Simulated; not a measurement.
# Sn2Nb6, r2SCAN: a self-consistent calculation at fixed positions

Program: an electronic-structure code (development build), plane waves with its own PAW datasets. The cell matches entry 1523423 of the Crystallography Open Database, at 1.001 times its volume per atom.

## Input

Lengths are in Å, energies in eV and positions fractional. Keys for the starting density, mixing and convergence are left out.

```yaml
crystal:
  lattice:
    - [5.29017814, 0.0, 0.0]
    - [0.0, 5.29017814, 0.0]
    - [0.0, 0.0, 5.29017814]
  atoms:
    - { symbol: Sn, position: [0.0, 0.0, 0.0] }
    - { symbol: Sn, position: [0.5, 0.5, 0.5] }
    - { symbol: Nb, position: [0.25, 0.0, 0.5] }
    - { symbol: Nb, position: [0.5, 0.75, 0.0] }
    - { symbol: Nb, position: [0.75, 0.0, 0.5] }
    - { symbol: Nb, position: [0.5, 0.25, 0.0] }
    - { symbol: Nb, position: [0.0, 0.5, 0.75] }
    - { symbol: Nb, position: [0.0, 0.5, 0.25] }
kpoints:
  mp_grid: { grid: [4, 4, 4], shift: [0.0, 0.0, 0.0] }
magnetization:
  spin_polarized: false
scf:
  occupations: { method: tetrahedron }
hamiltonian:
  pseudopotentials: { kind: paw }
  xc: r2scan
basis:
  ecutwfc: 500
```

## Result

- Free energy: -39460.8942 eV per cell, -4932.6118 eV per atom (its zero depends on the PAW datasets)
- Valence electrons: 106
- k-points at the start of the run: 10
- Spin: not polarised

Electrons near each atom are the smooth valence density's integral over a sphere (radii in Å: Sn 1.40, Nb 1.40). The spheres may overlap, only waves up to 11 Å⁻¹ are summed, and the values aren't ionic charges.

| Atom | Electrons |
|---|---|
| Sn 1 | 12.61 |
| Sn 2 | 12.61 |
| Nb 3 | 11.42 |
| Nb 4 | 11.42 |
| Nb 5 | 11.42 |
| Nb 6 | 11.42 |
| Nb 7 | 11.42 |
| Nb 8 | 11.42 |

Long-wave Fourier components of the smooth valence density, as its integral over the cell times exp(-iG·r), in electrons:

| h k l | d, Å | Re | Im |
|---|---|---|---|
| 0 1 1 | 3.741 | 2.49 | 0.00 |
| 0 1 -1 | 3.741 | 2.49 | 0.00 |
| 1 0 1 | 3.741 | 2.49 | 0.00 |
| 1 0 -1 | 3.741 | 2.49 | 0.00 |
| 1 1 0 | 3.741 | 2.49 | 0.00 |
| 1 -1 0 | 3.741 | 2.49 | 0.00 |
| 0 0 2 | 2.645 | 26.1 | 0.00 |
| 0 2 0 | 2.645 | 26.1 | 0.00 |
| 2 0 0 | 2.645 | 26.1 | 0.00 |
| 0 1 2 | 2.366 | 19.6 | 0.00 |
| 0 1 -2 | 2.366 | 19.6 | 0.00 |
| 0 2 1 | 2.366 | -19.6 | 0.00 |
| 0 2 -1 | 2.366 | -19.6 | 0.00 |
| 1 0 2 | 2.366 | -19.6 | 0.00 |

This state isn't known to be the ground state.
